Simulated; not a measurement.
# NaCdZr2F11, RPBE: a self-consistent calculation at fixed positions

Program: an electronic-structure code (development build), plane waves with its own PAW datasets. The cell is a known structure type with other elements put in, at an estimated volume. It was generated, and needn't be a real material.

## Input

Lengths are in Å, energies in eV and positions fractional. Keys for the starting density, mixing and convergence are left out.

```yaml
crystal:
  lattice:
    - [4.662763, 3.458969, 0.0]
    - [4.662763, -3.458969, 0.0]
    - [3.519882, 0.0, -7.159648]
  atoms:
    - { symbol: Na, position: [0.0, 0.0, 0.0] }
    - { symbol: Cd, position: [0.0, 0.0, 0.5] }
    - { symbol: Zr, position: [0.50534, 0.50534, 0.76385] }
    - { symbol: Zr, position: [0.49466, 0.49466, 0.23615] }
    - { symbol: F, position: [0.5, 0.5, 0.5] }
    - { symbol: F, position: [0.3293, 0.6707, 0.0] }
    - { symbol: F, position: [0.6707, 0.3293, 0.0] }
    - { symbol: F, position: [0.2472, 0.2472, 0.3502] }
    - { symbol: F, position: [0.7528, 0.7528, 0.6498] }
    - { symbol: F, position: [0.267, 0.267, 0.8911] }
    - { symbol: F, position: [0.733, 0.733, 0.1089] }
    - { symbol: F, position: [0.222, 0.8098, 0.6862] }
    - { symbol: F, position: [0.1902, 0.778, 0.3138] }
    - { symbol: F, position: [0.778, 0.1902, 0.3138] }
    - { symbol: F, position: [0.8098, 0.222, 0.6862] }
kpoints:
  mp_grid: { grid: [4, 4, 3], shift: [0.5, 0.5, 0.0] }
magnetization:
  spin_polarized: false
scf:
  occupations: { method: fermi_dirac }
  lower_state_search: "off"
hamiltonian:
  pseudopotentials: { kind: paw }
  xc: rpbe
basis:
  ecutwfc: 420
```

## Result

- Free energy: -27066.6637 eV per cell, -1804.4442 eV per atom (its zero depends on the PAW datasets)
- Energy extrapolated to zero smearing: -27066.6637 eV per cell
- Valence electrons: 130
- k-points at the start of the run: 16
- Spin: not polarised

Electrons near each atom are the smooth valence density's integral over a sphere (radii in Å: Na 1.40, Cd 1.40, Zr 1.40, F 0.96). The spheres may overlap, only waves up to 11 Å⁻¹ are summed, and the values aren't ionic charges.

| Atom | Electrons |
|---|---|
| Na 1 | 8.32 |
| Cd 2 | 19.00 |
| Zr 3 | 10.09 |
| Zr 4 | 10.09 |
| F 5 | 6.76 |
| F 6 | 6.75 |
| F 7 | 6.75 |
| F 8 | 6.76 |
| F 9 | 6.76 |
| F 10 | 6.73 |
| F 11 | 6.73 |
| F 12 | 6.75 |
| F 13 | 6.75 |
| F 14 | 6.75 |
| F 15 | 6.75 |

Long-wave Fourier components of the smooth valence density, as its integral over the cell times exp(-iG·r), in electrons:

| h k l | d, Å | Re | Im |
|---|---|---|---|
| 0 0 1 | 7.160 | -9.51 | 0.00 |
| 0 1 0 | 5.332 | 0.45 | 0.00 |
| 1 0 0 | 5.332 | 0.45 | 0.00 |
| 0 1 1 | 5.003 | -16.5 | 0.00 |
| 1 0 1 | 5.003 | -16.5 | 0.00 |
| 1 1 1 | 4.604 | -9.32 | 0.00 |
| 1 1 0 | 4.184 | 57.0 | 0.00 |
| 0 1 -1 | 3.796 | -10.7 | 0.00 |
| 1 0 -1 | 3.796 | -10.7 | 0.00 |
| 1 1 2 | 3.622 | 6.05 | 0.00 |
| 0 0 2 | 3.580 | 8.49 | 0.00 |
| 1 -1 0 | 3.459 | 37.7 | 0.00 |
| 0 1 2 | 3.455 | 40.5 | 0.00 |
| 1 0 2 | 3.455 | 40.5 | 0.00 |

This state isn't known to be the ground state.
